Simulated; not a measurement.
# Tl2F6HMo, r2SCAN: a self-consistent calculation at fixed positions

Program: an electronic-structure code (development build), plane waves with its own PAW datasets. The cell is a known structure type with other elements put in, at an estimated volume. It was generated, and needn't be a real material.

## Input

Lengths are in Å, energies in eV and positions fractional. Keys for the starting density, mixing and convergence are left out.

```yaml
crystal:
  lattice:
    - [0.0, 4.201276, 4.201276]
    - [4.201276, 0.0, 4.201276]
    - [4.201276, 4.201276, 0.0]
  atoms:
    - { symbol: Tl, position: [0.25, 0.25, 0.25] }
    - { symbol: Tl, position: [0.75, 0.75, 0.75] }
    - { symbol: F, position: [0.765, 0.235, 0.235] }
    - { symbol: F, position: [0.235, 0.765, 0.235] }
    - { symbol: F, position: [0.235, 0.765, 0.765] }
    - { symbol: F, position: [0.765, 0.235, 0.765] }
    - { symbol: F, position: [0.235, 0.235, 0.765] }
    - { symbol: F, position: [0.765, 0.765, 0.235] }
    - { symbol: H, position: [0.5, 0.5, 0.5] }
    - { symbol: Mo, position: [0.0, 0.0, 0.0] }
kpoints:
  mp_grid: { grid: [4, 4, 4], shift: [0.0, 0.0, 0.0] }
magnetization:
  spin_polarized: false
scf:
  occupations: { method: cold, width: 0.0782 }
  lower_state_search: "off"
hamiltonian:
  pseudopotentials: { kind: paw }
  xc: r2scan
basis:
  ecutwfc: 500
```

## Result

- Free energy: -32758.5846 eV per cell, -3275.8585 eV per atom (its zero depends on the PAW datasets)
- Energy extrapolated to zero smearing: -32758.5700 eV per cell
- Valence electrons: 83
- k-points at the start of the run: 8
- Spin: not polarised

Electrons near each atom are the smooth valence density's integral over a sphere (radii in Å: Tl 1.40, F 0.96, H 0.66, Mo 1.40). The spheres may overlap, only waves up to 11 Å⁻¹ are summed, and the values aren't ionic charges.

| Atom | Electrons |
|---|---|
| Tl 1 | 11.11 |
| Tl 2 | 11.11 |
| F 3 | 6.72 |
| F 4 | 6.72 |
| F 5 | 6.72 |
| F 6 | 6.72 |
| F 7 | 6.72 |
| F 8 | 6.72 |
| H 9 | 0.43 |
| Mo 10 | 13.10 |

Long-wave Fourier components of the smooth valence density, as its integral over the cell times exp(-iG·r), in electrons:

| h k l | d, Å | Re | Im |
|---|---|---|---|
| 0 0 1 | 4.851 | 13.3 | 0.00 |
| 0 1 0 | 4.851 | 13.3 | 0.00 |
| 1 0 0 | 4.851 | 13.3 | 0.00 |
| 1 1 1 | 4.851 | 13.3 | 0.00 |
| 0 1 1 | 4.201 | 5.05 | 0.00 |
| 1 0 1 | 4.201 | 5.05 | 0.00 |
| 1 1 0 | 4.201 | 5.05 | 0.00 |
| 0 1 -1 | 2.971 | 11.3 | 0.00 |
| 1 0 -1 | 2.971 | 11.3 | 0.00 |
| 1 1 2 | 2.971 | 11.3 | 0.00 |
| 1 2 1 | 2.971 | 11.3 | 0.00 |
| 1 -1 0 | 2.971 | 11.3 | 0.00 |
| 2 1 1 | 2.971 | 11.3 | 0.00 |
| 0 1 2 | 2.534 | 4.91 | 0.00 |

This state isn't known to be the ground state.
